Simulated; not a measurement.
# Th2Pb2, ωPBEh: a self-consistent calculation at fixed positions

Program: an electronic-structure code (development build), plane waves with its own PAW datasets. The cell is strained, with displaced atoms. It was generated, and needn't be a real material.

## Input

Lengths are in Å, energies in eV and positions fractional. Keys for the starting density, mixing and convergence are left out.

```yaml
crystal:
  lattice:
    - [4.711126, 0.123151, -5.856595]
    - [0.062209, 4.634868, -0.049075]
    - [4.489607, 0.001267, 5.67821]
  atoms:
    - { symbol: Th, position: [0.096754, 0.55327, 0.563381] }
    - { symbol: Th, position: [0.579567, 0.437438, 0.980864] }
    - { symbol: Pb, position: [0.993009, 0.026312, 0.016984] }
    - { symbol: Pb, position: [0.505495, 0.937012, 0.524685] }
kpoints:
  mp_grid: { grid: [2, 3, 2], shift: [0, 0, 0] }
magnetization:
  spin_polarized: false
scf:
  occupations: { method: fermi_dirac, width: 0.0498 }
hamiltonian:
  pseudopotentials: { kind: paw }
  xc: wpbeh
basis:
  ecutwfc: 420
```

## Result

The hybrid ran on the mesh above. Its free energy and density were then corrected to a 3×4×3 mesh, by adding the change that a PBE run showed between the two meshes.

- Free energy: -50233.4125 eV per cell, -12558.3531 eV per atom (its zero depends on the PAW datasets)
- Valence electrons: 52
- k-points at the start of the run: 8
- Spin: not polarised

Electrons near each atom are the smooth valence density's integral over a sphere (radii in Å: Th 1.40, Pb 1.40). The spheres may overlap, only waves up to 11 Å⁻¹ are summed, and the values aren't ionic charges.

| Atom | Electrons |
|---|---|
| Th 1 | 8.19 |
| Th 2 | 8.20 |
| Pb 3 | 11.85 |
| Pb 4 | 11.85 |

Long-wave Fourier components of the smooth valence density, as its integral over the cell times exp(-iG·r), in electrons:

| h k l | d, Å | Re | Im |
|---|---|---|---|
| 1 0 0 | 7.325 | -0.56 | 0.07 |
| 0 0 1 | 7.057 | 0.76 | 5.42 |
| 1 0 -1 | 5.763 | 8.17 | 9.79 |
| 0 1 0 | 4.633 | 7.34 | 1.95 |
| 1 0 1 | 4.597 | 10.9 | 5.56 |
| 1 1 0 | 3.977 | 2.98 | -0.48 |
| 0 1 1 | 3.887 | -0.78 | -11.3 |
| 0 1 -1 | 3.859 | 1.48 | -6.41 |
| 1 -1 0 | 3.857 | -1.26 | 3.13 |
| 2 0 0 | 3.662 | 22.0 | -8.86 |
| 1 1 -1 | 3.647 | 25.9 | 0.42 |
| 2 0 -1 | 3.594 | -1.38 | 0.09 |
| 1 -1 -1 | 3.575 | 24.2 | -3.24 |
| 0 0 2 | 3.529 | 24.7 | -6.70 |

This state isn't known to be the ground state.
